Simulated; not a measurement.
# Ba3Y4N9, a composed functional: a self-consistent calculation at fixed positions

Program: an electronic-structure code (development build), plane waves with its own PAW datasets. The cell is disordered. It was generated, and needn't be a real material.

## Input

Lengths are in Å, energies in eV and positions fractional. Keys for the starting density, mixing and convergence are left out.

```yaml
crystal:
  lattice:
    - [7.446049, -0.020693, 0.581209]
    - [1.023945, 5.952088, -0.902998]
    - [0.984928, 0.793261, 7.080991]
  atoms:
    - { symbol: Ba, position: [0.737987, 0.938944, 0.227994] }
    - { symbol: Ba, position: [0.693549, 0.570347, 0.787333] }
    - { symbol: Ba, position: [0.179875, 0.169536, 0.86416] }
    - { symbol: "Y", position: [0.389618, 0.415547, 0.437423] }
    - { symbol: "Y", position: [0.342745, 0.808318, 0.15486] }
    - { symbol: "Y", position: [0.83189, 0.423096, 0.210262] }
    - { symbol: "Y", position: [0.879846, 0.045104, 0.617707] }
    - { symbol: "N", position: [0.542753, 0.225785, 0.680304] }
    - { symbol: "N", position: [0.530518, 0.07897, 0.896215] }
    - { symbol: "N", position: [0.180359, 0.160824, 0.350789] }
    - { symbol: "N", position: [0.52529, 0.260739, 0.098347] }
    - { symbol: "N", position: [0.568964, 0.931637, 0.613153] }
    - { symbol: "N", position: [0.338797, 0.628895, 0.755005] }
    - { symbol: "N", position: [0.051601, 0.567584, 0.61267] }
    - { symbol: "N", position: [0.940984, 0.801423, 0.882952] }
    - { symbol: "N", position: [0.179005, 0.793989, 0.636029] }
kpoints:
  mp_grid: { grid: [3, 3, 3], shift: [0.5, 0.0, 0.5] }
magnetization:
  spin_polarized: false
scf:
  occupations: { method: gaussian, width: 0.019 }
  lower_state_search: "off"
hamiltonian:
  pseudopotentials: { kind: paw }
  xc: { exchange: r2scan, correlation: pbe }
basis:
  ecutwfc: 500
```

## Result

- Free energy: -36778.9139 eV per cell, -2298.6821 eV per atom (its zero depends on the PAW datasets)
- Energy extrapolated to zero smearing: -36778.9134 eV per cell
- Valence electrons: 119
- k-points at the start of the run: 14
- Spin: not polarised

Electrons near each atom are the smooth valence density's integral over a sphere (radii in Å: Ba 1.40, Y 1.40, N 1.02). The spheres may overlap, only waves up to 11 Å⁻¹ are summed, and the values aren't ionic charges.

| Atom | Electrons |
|---|---|
| Ba 1 | 7.56 |
| Ba 2 | 7.49 |
| Ba 3 | 7.41 |
| Y 4 | 8.79 |
| Y 5 | 8.71 |
| Y 6 | 8.83 |
| Y 7 | 8.79 |
| N 8 | 4.64 |
| N 9 | 4.54 |
| N 10 | 4.51 |
| N 11 | 4.57 |
| N 12 | 4.55 |
| N 13 | 4.52 |
| N 14 | 4.48 |
| N 15 | 4.48 |
| N 16 | 4.51 |

Long-wave Fourier components of the smooth valence density, as its integral over the cell times exp(-iG·r), in electrons:

| h k l | d, Å | Re | Im |
|---|---|---|---|
| 1 0 0 | 7.204 | -8.79 | 1.56 |
| 0 0 1 | 7.020 | -3.69 | 10.1 |
| 0 1 0 | 6.027 | 6.38 | -2.59 |
| 1 0 1 | 5.684 | -1.94 | 6.96 |
| 1 1 0 | 5.036 | 3.31 | 7.47 |
| 0 1 -1 | 4.689 | 9.24 | -0.49 |
| 1 0 -1 | 4.556 | -4.76 | 0.92 |
| 0 1 1 | 4.465 | -2.98 | 5.19 |
| 1 1 1 | 4.325 | -14.6 | -9.06 |
| 1 -1 0 | 4.297 | -0.52 | -2.77 |
| 1 -1 1 | 3.968 | -3.06 | -7.06 |
| 1 1 -1 | 3.892 | 5.28 | -11.3 |
| 2 0 0 | 3.602 | -2.92 | 6.36 |
| 2 0 1 | 3.532 | 10.7 | 10.5 |

This state isn't known to be the ground state.
